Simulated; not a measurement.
# O12Sr4Gd2Re2, r2SCAN: a self-consistent calculation at fixed positions

Program: an electronic-structure code (development build), plane waves with its own PAW datasets. The cell is strained, with displaced atoms. It was generated, and needn't be a real material.

## Input

Lengths are in Å, energies in eV and positions fractional. Keys for the starting density, mixing and convergence are left out.

```yaml
crystal:
  lattice:
    - [-4.140572, 8.25679, 4.360497]
    - [4.094772, 0.112586, 4.089526]
    - [4.229769, 4.184199, -0.022411]
  atoms:
    - { symbol: O, position: [0.367132, 0.622758, 0.250452] }
    - { symbol: O, position: [0.876824, 0.129998, 0.245244] }
    - { symbol: O, position: [0.130084, 0.880239, 0.254129] }
    - { symbol: O, position: [0.625759, 0.374601, 0.245642] }
    - { symbol: O, position: [0.120036, 0.866211, 0.748133] }
    - { symbol: O, position: [0.624992, 0.374037, 0.752818] }
    - { symbol: O, position: [0.374976, 0.616327, 0.759448] }
    - { symbol: O, position: [0.870625, 0.119681, 0.758922] }
    - { symbol: O, position: [0.126056, 0.383658, 0.746568] }
    - { symbol: O, position: [0.625204, 0.882078, 0.752033] }
    - { symbol: O, position: [0.381227, 0.125001, 0.238548] }
    - { symbol: O, position: [0.874784, 0.626593, 0.235088] }
    - { symbol: Sr, position: [0.121079, 0.377341, 0.240723] }
    - { symbol: Sr, position: [0.628183, 0.876175, 0.244566] }
    - { symbol: Sr, position: [0.379575, 0.12822, 0.747337] }
    - { symbol: Sr, position: [0.87743, 0.614799, 0.762861] }
    - { symbol: Gd, position: [0.24723, 0.745611, 0.50716], spin: 7.0 }
    - { symbol: Gd, position: [0.750152, 0.260289, 0.486194], spin: 7.0 }
    - { symbol: Re, position: [0.000898, 0.005671, 0.007791], spin: 2.0 }
    - { symbol: Re, position: [0.499698, 0.497412, 0.008131], spin: 2.0 }
kpoints:
  mp_grid: { grid: [2, 4, 4], shift: [0.5, 0.0, 0.0] }
magnetization:
  spin_polarized: true
scf:
  occupations: { method: fermi_dirac }
hamiltonian:
  pseudopotentials: { kind: paw }
  xc: r2scan
basis:
  ecutwfc: 500
```

## Result

- Free energy: -61517.1316 eV per cell, -3075.8566 eV per atom (its zero depends on the PAW datasets)
- Energy extrapolated to zero smearing: -61517.0343 eV per cell
- Valence electrons: 178
- k-points at the start of the run: 16
- Spin: collinear
- Total spin moment of the cell: about 10.0 μB

Electrons near each atom are the smooth valence density's integral over a sphere (radii in Å: O 0.95, Sr 1.40, Gd 1.40, Re 1.40). The spheres may overlap, only waves up to 11 Å⁻¹ are summed, and the values aren't ionic charges. The spin moments are the program's own, from other spheres that don't overlap.

| Atom | Electrons | Spin moment, μB |
|---|---|---|
| O 1 | 5.72 | -0.03 |
| O 2 | 5.75 | -0.04 |
| O 3 | 5.75 | -0.03 |
| O 4 | 5.78 | -0.03 |
| O 5 | 5.72 | -0.01 |
| O 6 | 5.71 | -0.02 |
| O 7 | 5.73 | -0.02 |
| O 8 | 5.71 | -0.02 |
| O 9 | 5.75 | -0.04 |
| O 10 | 5.71 | -0.02 |
| O 11 | 5.71 | -0.03 |
| O 12 | 5.74 | -0.03 |
| Sr 13 | 7.94 | 0.00 |
| Sr 14 | 7.94 | 0.00 |
| Sr 15 | 7.94 | 0.00 |
| Sr 16 | 7.95 | 0.00 |
| Gd 17 | 16.72 | 6.61 |
| Gd 18 | 16.63 | 6.63 |
| Re 19 | 13.56 | -1.08 |
| Re 20 | 13.64 | -0.93 |

Long-wave Fourier components of the smooth valence density, as its integral over the cell times exp(-iG·r), in electrons:

| h k l | d, Å | Re | Im |
|---|---|---|---|
| 1 0 0 | 9.717 | 0.50 | 0.30 |
| 0 1 1 | 5.023 | -1.28 | -1.12 |
| 1 0 1 | 5.002 | 1.73 | 0.77 |
| 0 1 0 | 4.919 | -2.05 | -1.06 |
| 2 0 0 | 4.859 | -5.28 | -0.58 |
| 0 0 1 | 4.858 | -2.66 | -1.60 |
| 1 1 1 | 4.825 | -8.31 | -1.61 |
| 1 -1 0 | 4.652 | -7.10 | -0.56 |
| 1 -1 -1 | 4.170 | 43.2 | 1.57 |
| 1 1 0 | 4.165 | 43.2 | 1.28 |
| 2 0 1 | 4.126 | 43.1 | 2.16 |
| 1 0 -1 | 3.894 | -1.34 | 1.12 |
| 2 1 1 | 3.850 | -2.34 | -0.16 |
| 2 -1 0 | 3.720 | 0.37 | 0.87 |

This state isn't known to be the ground state.
